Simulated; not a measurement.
# Ru2Sn8Mg2, r2SCAN: a self-consistent calculation at fixed positions

Program: an electronic-structure code (development build), plane waves with its own PAW datasets. The cell is a slab in vacuum. It was generated, and needn't be a real material.

## Input

Lengths are in Å, energies in eV and positions fractional. Keys for the starting density, mixing and convergence are left out.

```yaml
crystal:
  lattice:
    - [6.743089, 0.0, 0.0]
    - [3.100648, -6.439366, 0.0]
    - [0.0, 0.0, 22.47567822]
  atoms:
    - { symbol: Ru, position: [0.041271, 0.405207, 0.57409258] }
    - { symbol: Ru, position: [0.700142, 0.136385, 0.44607073] }
    - { symbol: Sn, position: [0.67004, 0.79049, 0.37818659] }
    - { symbol: Sn, position: [0.325445, 0.080939, 0.51835706] }
    - { symbol: Sn, position: [0.759284, 0.22159, 0.56546495] }
    - { symbol: Sn, position: [0.116332, 0.927652, 0.43518874] }
    - { symbol: Sn, position: [0.536164, 0.668281, 0.57819268] }
    - { symbol: Sn, position: [0.888655, 0.385368, 0.4561925] }
    - { symbol: Sn, position: [0.334831, 0.490919, 0.50082416] }
    - { symbol: Sn, position: [0.946307, 0.828939, 0.62181342] }
    - { symbol: Mg, position: [0.841399, 0.772855, 0.50021873] }
    - { symbol: Mg, position: [0.506302, 0.499112, 0.37853756] }
kpoints:
  mp_grid: { grid: [3, 3, 1], shift: [0.5, 0.5, 0.0] }
magnetization:
  spin_polarized: false
scf:
  occupations: { method: gaussian, width: 0.0283 }
  lower_state_search: "off"
hamiltonian:
  pseudopotentials: { kind: paw }
  xc: r2scan
efield:
  axis: 3
  dipole_correction: true
  amplitude: -0.095
basis:
  ecutwfc: 500
```

## Result

- Free energy: -63937.5243 eV per cell, -5328.1270 eV per atom (its zero depends on the PAW datasets)
- Energy extrapolated to zero smearing: -63937.5208 eV per cell
- Valence electrons: 164
- k-points at the start of the run: 5
- Spin: not polarised

Electrons near each atom are the smooth valence density's integral over a sphere (radii in Å: Ru 1.40, Sn 1.40, Mg 1.40). The spheres may overlap, only waves up to 11 Å⁻¹ are summed, and the values aren't ionic charges.

| Atom | Electrons |
|---|---|
| Ru 1 | 15.01 |
| Ru 2 | 15.17 |
| Sn 3 | 12.14 |
| Sn 4 | 12.30 |
| Sn 5 | 12.31 |
| Sn 6 | 12.30 |
| Sn 7 | 12.21 |
| Sn 8 | 12.35 |
| Sn 9 | 12.30 |
| Sn 10 | 12.11 |
| Mg 11 | 9.10 |
| Mg 12 | 8.83 |

Long-wave Fourier components of the smooth valence density, as the integral over the cell of the density times exp(-iG·r), in electrons:

| h k l | d, Å | Re | Im |
|---|---|---|---|
| 0 0 1 | 22.476 | -145 | -0.44 |
| 0 0 2 | 11.238 | 95.7 | -0.48 |
| 0 0 3 | 7.492 | -39.5 | 2.70 |
| 0 1 0 | 6.439 | -4.69 | 1.89 |
| 0 1 1 | 6.190 | 5.18 | 0.18 |
| 0 1 -1 | 6.190 | 3.01 | 6.28 |
| 1 0 0 | 6.075 | 6.35 | 25.6 |
| 1 1 0 | 5.869 | 6.80 | 0.65 |
| 1 0 1 | 5.865 | -1.20 | -6.59 |
| 1 0 -1 | 5.865 | -11.3 | -33.4 |
| 1 1 1 | 5.679 | -9.11 | -4.01 |
| 1 1 -1 | 5.679 | -2.59 | 3.74 |
| 0 0 4 | 5.619 | -2.73 | -4.59 |
| 0 1 2 | 5.587 | -3.99 | -6.99 |

This state isn't known to be the ground state.
